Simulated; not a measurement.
# Se2Cl8Zr4, a composed functional: a self-consistent calculation at fixed positions

Program: an electronic-structure code (development build), plane waves with its own PAW datasets. The cell is a known structure type with other elements put in, at an estimated volume. It was generated, and needn't be a real material.

## Input

Lengths are in Å, energies in eV and positions fractional. Keys for the starting density, mixing and convergence are left out.

```yaml
crystal:
  lattice:
    - [0.0, 6.212522, 0.0]
    - [7.382974, -3.106261, 0.0]
    - [0.956182, 0.0, -6.754844]
  atoms:
    - { symbol: Se, position: [0.9336, 0.0, 0.75] }
    - { symbol: Se, position: [0.0664, 0.0, 0.25] }
    - { symbol: Cl, position: [0.30485, 0.8225, 0.9248] }
    - { symbol: Cl, position: [0.48235, 0.1775, 0.5752] }
    - { symbol: Cl, position: [0.69515, 0.1775, 0.0752] }
    - { symbol: Cl, position: [0.51765, 0.8225, 0.4248] }
    - { symbol: Cl, position: [0.13941, 0.44102, 0.6807] }
    - { symbol: Cl, position: [0.69839, 0.55898, 0.8193] }
    - { symbol: Cl, position: [0.86059, 0.55898, 0.3193] }
    - { symbol: Cl, position: [0.30161, 0.44102, 0.1807] }
    - { symbol: Zr, position: [0.31489, 0.21498, 0.92196] }
    - { symbol: Zr, position: [0.09991, 0.78502, 0.57804] }
    - { symbol: Zr, position: [0.68511, 0.78502, 0.07804] }
    - { symbol: Zr, position: [0.90009, 0.21498, 0.42196] }
kpoints:
  mp_grid: { grid: [3, 3, 3], shift: [0.0, 0.0, 0.5] }
magnetization:
  spin_polarized: false
scf:
  occupations: { method: fermi_dirac }
  lower_state_search: "off"
hamiltonian:
  pseudopotentials: { kind: paw }
  xc: { exchange: r2scan, correlation: pbesol }
basis:
  ecutwfc: 500
```

## Result

- Free energy: -36492.5784 eV per cell, -2606.6127 eV per atom (its zero depends on the PAW datasets)
- Energy extrapolated to zero smearing: -36492.3918 eV per cell
- Valence electrons: 136
- k-points at the start of the run: 10
- Spin: not polarised

Electrons near each atom are the smooth valence density's integral over a sphere (radii in Å: Se 1.40, Cl 1.28, Zr 1.40). The spheres may overlap, only waves up to 11 Å⁻¹ are summed, and the values aren't ionic charges.

| Atom | Electrons |
|---|---|
| Se 1 | 15.31 |
| Se 2 | 15.31 |
| Cl 3 | 6.29 |
| Cl 4 | 6.29 |
| Cl 5 | 6.29 |
| Cl 6 | 6.29 |
| Cl 7 | 6.28 |
| Cl 8 | 6.28 |
| Cl 9 | 6.28 |
| Cl 10 | 6.28 |
| Zr 11 | 9.79 |
| Zr 12 | 9.79 |
| Zr 13 | 9.79 |
| Zr 14 | 9.79 |

Long-wave Fourier components of the smooth valence density, as its integral over the cell times exp(-iG·r), in electrons:

| h k l | d, Å | Re | Im |
|---|---|---|---|
| 0 1 0 | 7.310 | 26.5 | 0.00 |
| 1 0 0 | 5.718 | 22.1 | 0.00 |
| 1 -1 0 | 5.718 | 22.1 | 0.00 |
| 1 0 1 | 4.487 | -11.4 | 0.00 |
| 1 -1 -1 | 4.487 | 11.4 | 0.00 |
| 1 0 -1 | 4.251 | -18.6 | 0.00 |
| 1 -1 1 | 4.251 | 18.6 | 0.00 |
| 1 1 0 | 3.834 | 12.6 | 0.00 |
| 1 -2 0 | 3.834 | 12.6 | 0.00 |
| 0 2 0 | 3.655 | 1.04 | 0.00 |
| 1 1 1 | 3.505 | -20.2 | 0.00 |
| 1 -2 -1 | 3.505 | 20.2 | 0.00 |
| 0 0 2 | 3.377 | -9.88 | 0.00 |
| 0 1 2 | 3.244 | -1.96 | 0.00 |

This state isn't known to be the ground state.
